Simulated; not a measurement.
# O8Fe2Na4, LDA: a self-consistent calculation at fixed positions

Program: an electronic-structure code (development build), plane waves with its own PAW datasets. The cell is a known structure type with other elements put in, at an estimated volume. It was generated, and needn't be a real material.

## Input

Lengths are in Å, energies in eV and positions fractional. Keys for the starting density, mixing and convergence are left out.

```yaml
crystal:
  lattice:
    - [0.0, 4.48386128, 4.48386128]
    - [4.48386128, 0.0, 4.48386128]
    - [4.48386128, 4.48386128, 0.0]
  atoms:
    - { symbol: O, position: [0.26271, 0.26271, 0.26271] }
    - { symbol: O, position: [0.28813, 0.73729, 0.73729] }
    - { symbol: O, position: [0.26271, 0.26271, 0.71187] }
    - { symbol: O, position: [0.73729, 0.28813, 0.73729] }
    - { symbol: O, position: [0.71187, 0.26271, 0.26271] }
    - { symbol: O, position: [0.73729, 0.73729, 0.73729] }
    - { symbol: O, position: [0.26271, 0.71187, 0.26271] }
    - { symbol: O, position: [0.73729, 0.73729, 0.28813] }
    - { symbol: Fe, position: [0.375, 0.375, 0.375] }
    - { symbol: Fe, position: [0.625, 0.625, 0.625] }
    - { symbol: Na, position: [0.0, 0.0, 0.0] }
    - { symbol: Na, position: [0.5, 0.0, 0.0] }
    - { symbol: Na, position: [0.0, 0.0, 0.5] }
    - { symbol: Na, position: [0.0, 0.5, 0.0] }
kpoints:
  mp_grid: { grid: [4, 4, 4], shift: [0.0, 0.0, 0.0] }
magnetization:
  spin_polarized: false
scf:
  occupations: { method: fermi_dirac }
  lower_state_search: "off"
hamiltonian:
  pseudopotentials: { kind: paw }
  xc: lda
basis:
  ecutwfc: 420
```

## Result

- Free energy: -19144.7821 eV per cell, -1367.4844 eV per atom (its zero depends on the PAW datasets)
- Energy extrapolated to zero smearing: -19144.6259 eV per cell
- Valence electrons: 116
- k-points at the start of the run: 8
- Spin: not polarised

Electrons near each atom are the smooth valence density's integral over a sphere (radii in Å: O 0.95, Fe 1.40, Na 1.40). The spheres may overlap, only waves up to 11 Å⁻¹ are summed, and the values aren't ionic charges.

| Atom | Electrons |
|---|---|
| O 1 | 5.52 |
| O 2 | 5.52 |
| O 3 | 5.52 |
| O 4 | 5.52 |
| O 5 | 5.52 |
| O 6 | 5.52 |
| O 7 | 5.52 |
| O 8 | 5.52 |
| Fe 9 | 17.52 |
| Fe 10 | 17.52 |
| Na 11 | 8.46 |
| Na 12 | 8.46 |
| Na 13 | 8.46 |
| Na 14 | 8.46 |

Long-wave Fourier components of the smooth valence density, as its integral over the cell times exp(-iG·r), in electrons:

| h k l | d, Å | Re | Im |
|---|---|---|---|
| 0 0 1 | 5.178 | -9.12 | 0.00 |
| 0 1 0 | 5.178 | -9.12 | 0.00 |
| 1 0 0 | 5.178 | -9.12 | 0.00 |
| 1 1 1 | 5.178 | 9.12 | 0.00 |
| 0 1 -1 | 3.171 | 23.7 | 0.00 |
| 1 0 -1 | 3.171 | 23.7 | 0.00 |
| 1 1 2 | 3.171 | -23.7 | 0.00 |
| 1 2 1 | 3.171 | -23.7 | 0.00 |
| 1 -1 0 | 3.171 | 23.7 | 0.00 |
| 2 1 1 | 3.171 | -23.7 | 0.00 |
| 1 1 -1 | 2.704 | -29.0 | 0.00 |
| 1 2 0 | 2.704 | 29.0 | 0.00 |
| 2 1 0 | 2.704 | 29.0 | 0.00 |
| 2 2 1 | 2.704 | 29.0 | 0.00 |

This state isn't known to be the ground state.
